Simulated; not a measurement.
# Ti2O4Na2, r2SCAN: a self-consistent calculation at fixed positions

Program: an electronic-structure code (development build), plane waves with its own PAW datasets. The cell is a known structure type with other elements put in, then strained and with its atoms displaced. It was generated, and needn't be a real material.

## Input

Lengths are in Å, energies in eV and positions fractional. Keys for the starting density, mixing and convergence are left out.

```yaml
crystal:
  lattice:
    - [2.867007, 0.006096, -0.000715]
    - [-1.428224, 2.499506, 0.006721]
    - [-0.002819, 0.028962, 11.434028]
  atoms:
    - { symbol: Ti, position: [0.624628, 0.330388, 0.242927], spin: 1.0 }
    - { symbol: Ti, position: [0.325361, 0.645461, 0.756111], spin: -1.0 }
    - { symbol: O, position: [0.346028, 0.690665, 0.136463] }
    - { symbol: O, position: [0.641622, 0.324805, 0.648143] }
    - { symbol: O, position: [0.353025, 0.735975, 0.350768] }
    - { symbol: O, position: [0.678856, 0.342199, 0.848867] }
    - { symbol: Na, position: [0.996161, 0.992566, 0.00571] }
    - { symbol: Na, position: [0.023875, 0.99773, 0.489269] }
kpoints:
  mp_grid: { grid: [7, 7, 2], shift: [0.0, 0.0, 0.5] }
magnetization:
  spin_polarized: true
scf:
  occupations: { method: cold, width: 0.1068 }
hamiltonian:
  pseudopotentials: { kind: paw }
  xc: r2scan
basis:
  ecutwfc: 500
```

## Result

- Free energy: -10270.7171 eV per cell, -1283.8396 eV per atom (its zero depends on the PAW datasets)
- Energy extrapolated to zero smearing: -10270.7165 eV per cell
- Valence electrons: 66
- k-points at the start of the run: 49
- Spin: collinear
- Total spin moment of the cell: about 0.0 μB

Electrons near each atom are the smooth valence density's integral over a sphere (radii in Å: Ti 1.40, O 0.95, Na 1.40). The spheres may overlap, only waves up to 11 Å⁻¹ are summed, and the values aren't ionic charges. The spin moments are the program's own, from other spheres that don't overlap.

| Atom | Electrons | Spin moment, μB |
|---|---|---|
| Ti 1 | 11.69 | 0.49 |
| Ti 2 | 11.89 | -0.51 |
| O 3 | 5.81 | 0.01 |
| O 4 | 5.75 | 0.01 |
| O 5 | 5.79 | 0.01 |
| O 6 | 5.85 | -0.01 |
| Na 7 | 8.63 | 0.00 |
| Na 8 | 8.55 | 0.00 |

Long-wave Fourier components of the smooth valence density, as its integral over the cell times exp(-iG·r), in electrons:

| h k l | d, Å | Re | Im |
|---|---|---|---|
| 0 0 1 | 11.434 | 1.23 | -0.59 |
| 0 0 2 | 5.717 | -10.1 | 0.07 |
| 0 0 3 | 3.811 | -1.52 | -3.44 |
| 0 0 4 | 2.858 | 11.4 | -0.58 |
| 0 1 0 | 2.502 | -0.21 | 0.67 |
| 1 0 0 | 2.492 | -3.78 | -1.68 |
| 1 -1 0 | 2.483 | -0.88 | -2.55 |
| 0 1 1 | 2.447 | -0.03 | -2.81 |
| 0 1 -1 | 2.442 | -2.37 | 3.60 |
| 1 0 1 | 2.436 | -0.35 | 2.15 |
| 1 0 -1 | 2.434 | 0.75 | -0.11 |
| 1 -1 -1 | 2.428 | 1.26 | 2.03 |
| 1 -1 1 | 2.425 | -1.33 | 1.06 |
| 0 1 2 | 2.297 | 18.2 | 2.21 |

This state isn't known to be the ground state.
